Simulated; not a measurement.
# Pd2Mn6N2, r2SCAN: a self-consistent calculation at fixed positions

Program: an electronic-structure code (development build), plane waves with its own PAW datasets. The cell is a slab in vacuum. It was generated, and needn't be a real material.

## Input

Lengths are in Å, energies in eV and positions fractional. Keys for the starting density, mixing and convergence are left out.

```yaml
crystal:
  lattice:
    - [3.958978, 0.0, 0.0]
    - [0.009468, 3.88674, 0.0]
    - [0.0, 0.0, 18.716853]
  atoms:
    - { symbol: Pd, position: [0.983028, 0.026726, 0.049038] }
    - { symbol: Pd, position: [0.986927, 0.048506, 0.253706] }
    - { symbol: Mn, position: [0.98754, 0.472386, 0.154861] }
    - { symbol: Mn, position: [0.990342, 0.579672, 0.35641] }
    - { symbol: Mn, position: [0.523359, 0.993041, 0.156028] }
    - { symbol: Mn, position: [0.442195, 0.040663, 0.362387] }
    - { symbol: Mn, position: [0.48955, 0.538413, 0.044824] }
    - { symbol: Mn, position: [0.575708, 0.557889, 0.256778] }
    - { symbol: "N", position: [0.545447, 0.5351, 0.164487] }
    - { symbol: "N", position: [0.449915, 0.528632, 0.355062] }
kpoints:
  mp_grid: { grid: [5, 5, 1], shift: [0.5, 0.5, 0.0] }
magnetization:
  spin_polarized: false
scf:
  occupations: { method: fermi_dirac }
  lower_state_search: "off"
hamiltonian:
  pseudopotentials: { kind: paw }
  xc: r2scan
basis:
  ecutwfc: 500
```

## Result

- Free energy: -38155.3060 eV per cell, -3815.5306 eV per atom (its zero depends on the PAW datasets)
- Energy extrapolated to zero smearing: -38154.9645 eV per cell
- Valence electrons: 136
- k-points at the start of the run: 13
- Spin: not polarised

Electrons near each atom are the smooth valence density's integral over a sphere (radii in Å: Pd 1.40, Mn 1.40, N 1.02). The spheres may overlap, only waves up to 11 Å⁻¹ are summed, and the values aren't ionic charges.

| Atom | Electrons |
|---|---|
| Pd 1 | 17.20 |
| Pd 2 | 17.49 |
| Mn 3 | 15.09 |
| Mn 4 | 14.82 |
| Mn 5 | 15.08 |
| Mn 6 | 14.72 |
| Mn 7 | 14.07 |
| Mn 8 | 15.56 |
| N 9 | 5.33 |
| N 10 | 5.09 |

Long-wave Fourier components of the smooth valence density, as its integral over the cell times exp(-iG·r), in electrons:

| h k l | d, Å | Re | Im |
|---|---|---|---|
| 0 0 1 | 18.717 | 27.4 | -97.7 |
| 0 0 2 | 9.358 | -25.1 | -13.6 |
| 0 0 3 | 6.239 | 18.6 | -14.0 |
| 0 0 4 | 4.679 | -9.98 | -19.8 |
| 1 0 0 | 3.959 | -1.37 | 6.43 |
| 0 1 0 | 3.887 | -2.14 | 3.35 |
| 1 0 1 | 3.873 | 8.62 | 6.72 |
| 1 0 -1 | 3.873 | -4.14 | 4.33 |
| 0 1 1 | 3.806 | 3.96 | 0.55 |
| 0 1 -1 | 3.806 | -0.86 | -4.55 |
| 0 0 5 | 3.743 | 11.1 | 2.61 |
| 1 0 2 | 3.646 | 7.75 | -8.20 |
| 1 0 -2 | 3.646 | -7.90 | -4.96 |
| 0 1 2 | 3.590 | -1.35 | -1.65 |

This state isn't known to be the ground state.
